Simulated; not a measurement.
# Co2Ag2O4, r2SCAN +U: a self-consistent calculation at fixed positions

Program: an electronic-structure code (development build), plane waves with its own PAW datasets. The cell is a known structure type with other elements put in, at an estimated volume. It was generated, and needn't be a real material.

## Input

Lengths are in Å, energies in eV and positions fractional. Keys for the starting density, mixing and convergence are left out.

```yaml
crystal:
  lattice:
    - [1.48175004, 2.56646814, 0.0]
    - [4.44525012, -2.56646814, 0.0]
    - [0.0, -1.7109754, 6.17437505]
  atoms:
    - { symbol: Co, position: [0.25, 0.25, 0.5] }
    - { symbol: Co, position: [0.75, 0.75, 0.5] }
    - { symbol: Ag, position: [0.0, 0.0, 0.0] }
    - { symbol: Ag, position: [0.5, 0.5, 0.0] }
    - { symbol: O, position: [0.17325, 0.94225, 0.3465] }
    - { symbol: O, position: [0.67325, 0.44225, 0.3465] }
    - { symbol: O, position: [0.32675, 0.55775, 0.6535] }
    - { symbol: O, position: [0.82675, 0.05775, 0.6535] }
  symmetry: { detect: false, time_reversal: true }
kpoints:
  mp_grid: { grid: [6, 4, 3], shift: [0.0, 0.0, 0.0] }
magnetization:
  spin_polarized: true
scf:
  occupations: { method: fermi_dirac, width: 0.0715 }
  lower_state_search: "off"
hamiltonian:
  pseudopotentials: { kind: paw }
  xc: r2scan
  hubbard:
    projectors: all-electron-ortho-atomic
    sites: [{ species: Co, l: d, u_eff: 5.52 }]
basis:
  ecutwfc: 500
```

## Result

- Free energy: -27737.5996 eV per cell, -3467.1999 eV per atom (its zero depends on the PAW datasets)
- Energy extrapolated to zero smearing: -27737.5996 eV per cell
- Valence electrons: 96
- k-points at the start of the run: 38
- Spin: collinear, with every site's spin moment under 0.01 μB

Electrons near each atom are the smooth valence density's integral over a sphere (radii in Å: Co 1.39, Ag 1.40, O 0.95). The spheres may overlap, only waves up to 11 Å⁻¹ are summed, and the values aren't ionic charges.

| Atom | Electrons |
|---|---|
| Co 1 | 17.35 |
| Co 2 | 17.35 |
| Ag 3 | 18.03 |
| Ag 4 | 18.03 |
| O 5 | 5.71 |
| O 6 | 5.71 |
| O 7 | 5.71 |
| O 8 | 5.71 |

Long-wave Fourier components of the smooth valence density, as its integral over the cell times exp(-iG·r), in electrons:

| h k l | d, Å | Re | Im |
|---|---|---|---|
| 0 0 1 | 6.174 | -9.83 | 0.00 |
| 0 0 2 | 3.087 | 44.5 | 0.00 |
| 1 -1 -1 | 2.542 | 11.2 | 0.00 |
| 0 2 0 | 2.542 | 11.1 | 0.00 |
| 1 1 0 | 2.542 | 11.1 | 0.00 |
| 1 -1 0 | 2.473 | 45.5 | 0.00 |
| 0 2 1 | 2.473 | 45.5 | 0.00 |
| 1 1 -1 | 2.473 | 45.5 | 0.00 |
| 1 -1 -2 | 2.245 | 26.7 | 0.00 |
| 0 2 -1 | 2.245 | 26.8 | 0.00 |
| 1 1 1 | 2.245 | 26.8 | 0.00 |
| 1 -1 1 | 2.110 | -13.2 | 0.00 |
| 0 2 2 | 2.110 | -13.2 | 0.00 |
| 1 1 -2 | 2.110 | -13.2 | 0.00 |

This state isn't known to be the ground state.
